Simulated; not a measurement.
# Ca8N4H4, PBE: a self-consistent calculation at fixed positions

Program: an electronic-structure code (development build), plane waves with its own PAW datasets. The cell is strained, with displaced atoms. It was generated, and needn't be a real material.

## Input

Lengths are in Å, energies in eV and positions fractional. Keys for the starting density, mixing and convergence are left out.

```yaml
crystal:
  lattice:
    - [0.024594, 4.913076, 4.96426]
    - [4.99922, 0.027189, 4.961665]
    - [5.094912, 5.006173, -0.068504]
  atoms:
    - { symbol: Ca, position: [0.253434, 0.22663, 0.24734] }
    - { symbol: Ca, position: [0.223457, 0.748591, 0.772844] }
    - { symbol: Ca, position: [0.226274, 0.247812, 0.806076] }
    - { symbol: Ca, position: [0.773747, 0.211726, 0.751435] }
    - { symbol: Ca, position: [0.789385, 0.224909, 0.253225] }
    - { symbol: Ca, position: [0.753782, 0.742782, 0.771607] }
    - { symbol: Ca, position: [0.23658, 0.766929, 0.239745] }
    - { symbol: Ca, position: [0.758167, 0.776847, 0.190569] }
    - { symbol: "N", position: [0.9999, 0.995863, 0.000808] }
    - { symbol: "N", position: [0.498244, 0.010058, 0.012381] }
    - { symbol: "N", position: [0.980997, 0.020657, 0.491755] }
    - { symbol: "N", position: [0.006682, 0.503511, 0.999119] }
    - { symbol: H, position: [0.480624, 0.512882, 0.512821] }
    - { symbol: H, position: [0.000947, 0.500367, 0.51093] }
    - { symbol: H, position: [0.508867, 0.488749, 0.002443] }
    - { symbol: H, position: [0.48622, 0.005894, 0.513373] }
kpoints:
  mp_grid: { grid: [3, 3, 3], shift: [0.5, 0.5, 0.5] }
magnetization:
  spin_polarized: false
scf:
  occupations: { method: fermi_dirac }
  lower_state_search: "off"
hamiltonian:
  pseudopotentials: { kind: paw }
  xc: pbe
basis:
  ecutwfc: 420
```

## Result

- Free energy: -16146.2380 eV per cell, -1009.1399 eV per atom (its zero depends on the PAW datasets)
- Energy extrapolated to zero smearing: -16146.2379 eV per cell
- Valence electrons: 104
- k-points at the start of the run: 14
- Spin: not polarised

Electrons near each atom are the smooth valence density's integral over a sphere (radii in Å: Ca 1.40, N 1.02, H 0.66). The spheres may overlap, only waves up to 11 Å⁻¹ are summed, and the values aren't ionic charges.

| Atom | Electrons |
|---|---|
| Ca 1 | 8.67 |
| Ca 2 | 8.65 |
| Ca 3 | 8.72 |
| Ca 4 | 8.70 |
| Ca 5 | 8.76 |
| Ca 6 | 8.58 |
| Ca 7 | 8.59 |
| Ca 8 | 8.82 |
| N 9 | 4.81 |
| N 10 | 4.82 |
| N 11 | 4.79 |
| N 12 | 4.82 |
| H 13 | 0.62 |
| H 14 | 0.63 |
| H 15 | 0.63 |
| H 16 | 0.63 |

Long-wave Fourier components of the smooth valence density, as its integral over the cell times exp(-iG·r), in electrons:

| h k l | d, Å | Re | Im |
|---|---|---|---|
| 0 0 1 | 5.864 | 16.6 | -0.50 |
| 1 1 1 | 5.758 | -14.2 | 0.82 |
| 1 0 0 | 5.719 | 14.7 | 0.06 |
| 0 1 0 | 5.716 | 14.2 | -0.51 |
| 0 1 1 | 5.033 | -0.54 | -0.42 |
| 1 1 0 | 4.997 | 0.16 | 1.14 |
| 1 0 1 | 4.945 | -0.40 | -0.13 |
| 1 0 -1 | 3.571 | 1.57 | -1.75 |
| 1 1 2 | 3.570 | -1.73 | 1.38 |
| 0 1 -1 | 3.538 | 1.25 | 5.60 |
| 1 2 1 | 3.522 | -0.39 | 4.49 |
| 2 1 1 | 3.492 | -0.41 | -2.49 |
| 1 -1 0 | 3.486 | 0.73 | 3.45 |
| 0 1 2 | 3.064 | 6.75 | -0.98 |

This state isn't known to be the ground state.
